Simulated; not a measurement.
# Fe2B2O6, r2SCAN +U: a self-consistent calculation at fixed positions

Program: an electronic-structure code (development build), plane waves with its own PAW datasets. The cell is a slab in vacuum. It was generated, and needn't be a real material.

## Input

Lengths are in Å, energies in eV and positions fractional. Keys for the starting density, mixing and convergence are left out.

```yaml
crystal:
  lattice:
    - [5.568171, 0.0, 0.0]
    - [-1.97871, -4.131655, 0.0]
    - [0.0, 0.0, 12.019808]
  atoms:
    - { symbol: Fe, position: [0.859145, 0.267965, 0.199299], spin: 4.0 }
    - { symbol: Fe, position: [0.466032, 0.561029, 0.04501], spin: -4.0 }
    - { symbol: B, position: [0.561099, 0.616507, 0.278104], spin: 0.0 }
    - { symbol: B, position: [0.161863, 0.911515, 0.122564], spin: 0.0 }
    - { symbol: O, position: [0.707005, 0.024419, 0.060907], spin: 0.0 }
    - { symbol: O, position: [0.555587, 0.912018, 0.276961], spin: 0.0 }
    - { symbol: O, position: [0.615884, 0.493065, 0.186207], spin: 0.0 }
    - { symbol: O, position: [0.218311, 0.091275, 0.031744], spin: 0.0 }
    - { symbol: O, position: [0.165778, 0.620312, 0.123944], spin: 0.0 }
    - { symbol: O, position: [0.097425, 0.029434, 0.213866], spin: 0.0 }
kpoints:
  mp_grid: { grid: [4, 4, 1], shift: [0.0, 0.5, 0.0] }
magnetization:
  spin_polarized: true
scf:
  occupations: { method: fermi_dirac }
hamiltonian:
  pseudopotentials: { kind: paw }
  xc: r2scan
  hubbard: { projectors: atomic, sites: [{ species: Fe, l: d, u_eff: 5.82 }] }
basis:
  ecutwfc: 500
```

## Result

- Free energy: -12689.2265 eV per cell, -1268.9227 eV per atom (its zero depends on the PAW datasets)
- Energy extrapolated to zero smearing: -12689.1877 eV per cell
- Valence electrons: 74
- k-points at the start of the run: 8
- Spin: collinear
- Total spin moment of the cell: about 2.0 μB

Electrons near each atom are the smooth valence density's integral over a sphere (radii in Å: Fe 1.40, B 1.15, O 0.95). The spheres may overlap, only waves up to 11 Å⁻¹ are summed, and the values aren't ionic charges. The spin moments are the program's own, from other spheres that don't overlap.

| Atom | Electrons | Spin moment, μB |
|---|---|---|
| Fe 1 | 15.44 | 3.92 |
| Fe 2 | 15.45 | -3.31 |
| B 3 | 4.31 | -0.02 |
| B 4 | 5.90 | 0.00 |
| O 5 | 5.51 | 0.74 |
| O 6 | 5.81 | 0.04 |
| O 7 | 5.93 | 0.06 |
| O 8 | 5.87 | 0.17 |
| O 9 | 5.96 | 0.08 |
| O 10 | 5.88 | 0.16 |

Long-wave Fourier components of the smooth valence density, as its integral over the cell times exp(-iG·r), in electrons:

| h k l | d, Å | Re | Im |
|---|---|---|---|
| 0 0 1 | 12.020 | 39.5 | -48.3 |
| 0 0 2 | 6.010 | -6.37 | -34.1 |
| 1 0 0 | 5.022 | -7.75 | 3.93 |
| 1 0 1 | 4.634 | 1.24 | -4.67 |
| 1 0 -1 | 4.634 | -14.9 | -3.64 |
| 1 -1 0 | 4.203 | 3.28 | 13.8 |
| 0 1 0 | 4.132 | -2.66 | -4.29 |
| 0 0 3 | 4.007 | -5.03 | -2.98 |
| 1 -1 1 | 3.968 | 16.1 | 11.2 |
| 1 -1 -1 | 3.968 | -0.91 | 2.62 |
| 0 1 1 | 3.907 | -11.4 | -0.71 |
| 0 1 -1 | 3.907 | -0.34 | -0.74 |
| 1 0 2 | 3.854 | -11.6 | -15.2 |
| 1 0 -2 | 3.854 | -12.2 | -10.9 |

This state isn't known to be the ground state.
